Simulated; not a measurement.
# KTi2Se2, r2SCAN with spin-orbit coupling: a self-consistent calculation at fixed positions

Program: an electronic-structure code (development build), plane waves with its own PAW datasets. The cell is a known structure type with other elements put in, at an estimated volume. It was generated, and needn't be a real material.

## Input

Lengths are in Å, energies in eV and positions fractional. Keys for the starting density, mixing and convergence are left out.

```yaml
crystal:
  lattice:
    - [0.0, 4.043992, 0.0]
    - [4.043992, 0.0, 0.0]
    - [2.021996, 2.021996, -6.937904]
  atoms:
    - { symbol: K, position: [0.0, 0.0, 0.0] }
    - { symbol: Ti, position: [0.75, 0.25, 0.5], spin: 1, spin_axis: [0.0, 1.0, 0.0] }
    - { symbol: Ti, position: [0.25, 0.75, 0.5], spin: 1, spin_axis: [0.0, 1.0, 0.0] }
    - { symbol: Se, position: [0.35429, 0.35429, 0.29142] }
    - { symbol: Se, position: [0.64571, 0.64571, 0.70858] }
kpoints:
  mp_grid: { grid: [5, 5, 3], shift: [0.5, 0.5, 0.5] }
magnetization:
  noncollinear: true
  spin_orbit: true
scf:
  occupations: { method: gaussian, width: 0.0102 }
hamiltonian:
  pseudopotentials: { kind: paw_fr }
  xc: r2scan
basis:
  ecutwfc: 500
```

## Result

- Free energy: -17504.0965 eV per cell, -3500.8193 eV per atom (its zero depends on the PAW datasets)
- Energy extrapolated to zero smearing: -17504.0965 eV per cell
- Valence electrons: 65
- k-points at the start of the run: 38
- Spin: spinor wavefunctions, with every site's spin moment under 0.01 μB

Electrons near each atom are the smooth valence density's integral over a sphere (radii in Å: K 1.40, Ti 1.40, Se 1.40). The spheres may overlap, only waves up to 11 Å⁻¹ are summed, and the values aren't ionic charges.

| Atom | Electrons |
|---|---|
| K 1 | 7.85 |
| Ti 2 | 11.17 |
| Ti 3 | 11.17 |
| Se 4 | 15.36 |
| Se 5 | 15.36 |

Long-wave Fourier components of the smooth valence density, as its integral over the cell times exp(-iG·r), in electrons:

| h k l | d, Å | Re | Im |
|---|---|---|---|
| 0 0 1 | 6.938 | -21.4 | 0.00 |
| 0 1 0 | 3.882 | -9.20 | 0.00 |
| 0 1 1 | 3.882 | -9.20 | 0.00 |
| 1 0 0 | 3.882 | -9.20 | 0.00 |
| 1 0 1 | 3.882 | -9.20 | 0.00 |
| 0 0 2 | 3.469 | 1.31 | 0.00 |
| 0 1 2 | 3.044 | 25.4 | 0.00 |
| 0 1 -1 | 3.044 | 25.4 | 0.00 |
| 1 0 2 | 3.044 | 25.4 | 0.00 |
| 1 0 -1 | 3.044 | 25.4 | 0.00 |
| 1 1 1 | 2.860 | 12.1 | 0.00 |
| 1 -1 0 | 2.860 | 12.1 | 0.00 |
| 1 1 0 | 2.644 | 12.4 | 0.00 |
| 1 1 2 | 2.644 | 12.4 | 0.00 |

This state isn't known to be the ground state.
